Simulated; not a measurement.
# DyAs, r2SCAN: a self-consistent calculation at fixed positions

Program: an electronic-structure code (development build), plane waves with its own PAW datasets. The cell is a known structure type with other elements put in, then strained and with its atoms displaced. It was generated, and needn't be a real material.

## Input

Lengths are in Å, energies in eV and positions fractional. Keys for the starting density, mixing and convergence are left out.

```yaml
crystal:
  lattice:
    - [-0.232572, 2.931614, 2.948214]
    - [2.763644, -0.064134, 2.779776]
    - [2.7877, 2.787231, -0.088189]
  atoms:
    - { symbol: Dy, position: [0.02611, 0.002233, 0.983761] }
    - { symbol: As, position: [0.502174, 0.362709, 0.468444] }
kpoints:
  mp_grid: { grid: [5, 6, 5], shift: [0.0, 0.0, 0.0] }
magnetization:
  spin_polarized: false
scf:
  occupations: { method: fermi_dirac }
  lower_state_search: standard
hamiltonian:
  pseudopotentials: { kind: paw }
  xc: r2scan
basis:
  ecutwfc: 500
```

## Result

- Free energy: -15480.2722 eV per cell, -7740.1361 eV per atom (its zero depends on the PAW datasets)
- Energy extrapolated to zero smearing: -15480.1441 eV per cell
- Valence electrons: 35
- k-points at the start of the run: 76
- Spin: not polarised

Electrons near each atom are the smooth valence density's integral over a sphere (radii in Å: Dy 1.40, As 1.40). The spheres may overlap, only waves up to 11 Å⁻¹ are summed, and the values aren't ionic charges.

| Atom | Electrons |
|---|---|
| Dy 1 | 17.95 |
| As 2 | 14.40 |

Long-wave Fourier components of the smooth valence density, as its integral over the cell times exp(-iG·r), in electrons:

| h k l | d, Å | Re | Im |
|---|---|---|---|
| 1 0 0 | 3.554 | 2.57 | -2.14 |
| 0 0 1 | 3.327 | 2.79 | -0.77 |
| 0 1 0 | 3.291 | 6.41 | -8.41 |
| 1 1 1 | 3.194 | 7.85 | -10.2 |
| 1 1 0 | 2.899 | 18.6 | 5.30 |
| 1 0 1 | 2.885 | 22.0 | 1.07 |
| 0 1 1 | 2.878 | 16.9 | 9.70 |
| 1 0 -1 | 2.137 | 16.3 | -4.03 |
| 1 -1 0 | 2.113 | 13.9 | -7.12 |
| 2 1 1 | 2.069 | 12.5 | 4.19 |
| 0 1 -1 | 2.022 | 14.3 | 3.42 |
| 1 1 2 | 1.970 | 10.7 | 6.85 |
| 1 2 1 | 1.959 | 6.05 | 5.84 |
| 1 -1 -1 | 1.821 | 4.40 | 3.65 |

This state isn't known to be the ground state.
